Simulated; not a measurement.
# Mg2N4Be4, r2SCAN: a self-consistent calculation at fixed positions

Program: an electronic-structure code (development build), plane waves with its own PAW datasets. The cell is strained, with displaced atoms. It was generated, and needn't be a real material.

## Input

Lengths are in Å, energies in eV and positions fractional. Keys for the starting density, mixing and convergence are left out.

```yaml
crystal:
  lattice:
    - [4.473818, 2.567658, 0.030435]
    - [-1.49736, 2.578202, 0.012238]
    - [0.015665, 0.033373, 5.075963]
  atoms:
    - { symbol: Mg, position: [0.998338, 0.014758, 0.012917] }
    - { symbol: Mg, position: [0.491598, 0.495074, 0.014628] }
    - { symbol: "N", position: [0.146874, 0.519404, 0.255212] }
    - { symbol: "N", position: [0.655704, 0.043245, 0.276541] }
    - { symbol: "N", position: [0.316205, 0.992706, 0.745724] }
    - { symbol: "N", position: [0.843712, 0.477799, 0.719416] }
    - { symbol: Be, position: [0.147307, 0.469927, 0.642995] }
    - { symbol: Be, position: [0.660495, 0.981787, 0.616955] }
    - { symbol: Be, position: [0.341377, 0.987172, 0.396332] }
    - { symbol: Be, position: [0.840991, 0.477021, 0.377745] }
kpoints:
  mp_grid: { grid: [4, 6, 4], shift: [0.5, 0.5, 0.5] }
magnetization:
  spin_polarized: false
scf:
  occupations: { method: fermi_dirac }
  lower_state_search: "off"
hamiltonian:
  pseudopotentials: { kind: paw }
  xc: r2scan
basis:
  ecutwfc: 500
```

## Result

- Free energy: -5776.5495 eV per cell, -577.6550 eV per atom (its zero depends on the PAW datasets)
- Energy extrapolated to zero smearing: -5776.5495 eV per cell
- Valence electrons: 48
- k-points at the start of the run: 48
- Spin: not polarised

Electrons near each atom are the smooth valence density's integral over a sphere (radii in Å: Mg 1.40, N 1.02, Be 1.31). The spheres may overlap, only waves up to 11 Å⁻¹ are summed, and the values aren't ionic charges.

| Atom | Electrons |
|---|---|
| Mg 1 | 9.82 |
| Mg 2 | 9.63 |
| N 3 | 5.12 |
| N 4 | 5.19 |
| N 5 | 5.13 |
| N 6 | 5.18 |
| Be 7 | 3.61 |
| Be 8 | 3.26 |
| Be 9 | 3.22 |
| Be 10 | 3.75 |

Long-wave Fourier components of the smooth valence density, as the integral over the cell of the density times exp(-iG·r), in electrons:

| h k l | d, Å | Re | Im |
|---|---|---|---|
| 1 0 0 | 5.158 | 1.03 | -0.55 |
| 0 0 1 | 5.076 | 11.6 | -1.32 |
| 1 0 1 | 3.639 | 0.53 | -0.91 |
| 1 0 -1 | 3.596 | -0.57 | -1.91 |
| 0 1 0 | 2.981 | -0.11 | -1.86 |
| 1 -1 0 | 2.587 | 4.43 | 0.04 |
| 0 1 1 | 2.580 | -0.21 | -0.32 |
| 2 0 0 | 2.579 | 7.46 | 0.11 |
| 1 1 0 | 2.575 | 7.42 | -0.15 |
| 0 1 -1 | 2.561 | 0.24 | -0.84 |
| 0 0 2 | 2.538 | 1.21 | -2.42 |
| 2 0 1 | 2.310 | 4.31 | -1.46 |
| 1 1 1 | 2.309 | 22.6 | -1.00 |
| 1 -1 -1 | 2.306 | 6.09 | 0.98 |

This state isn't known to be the ground state.
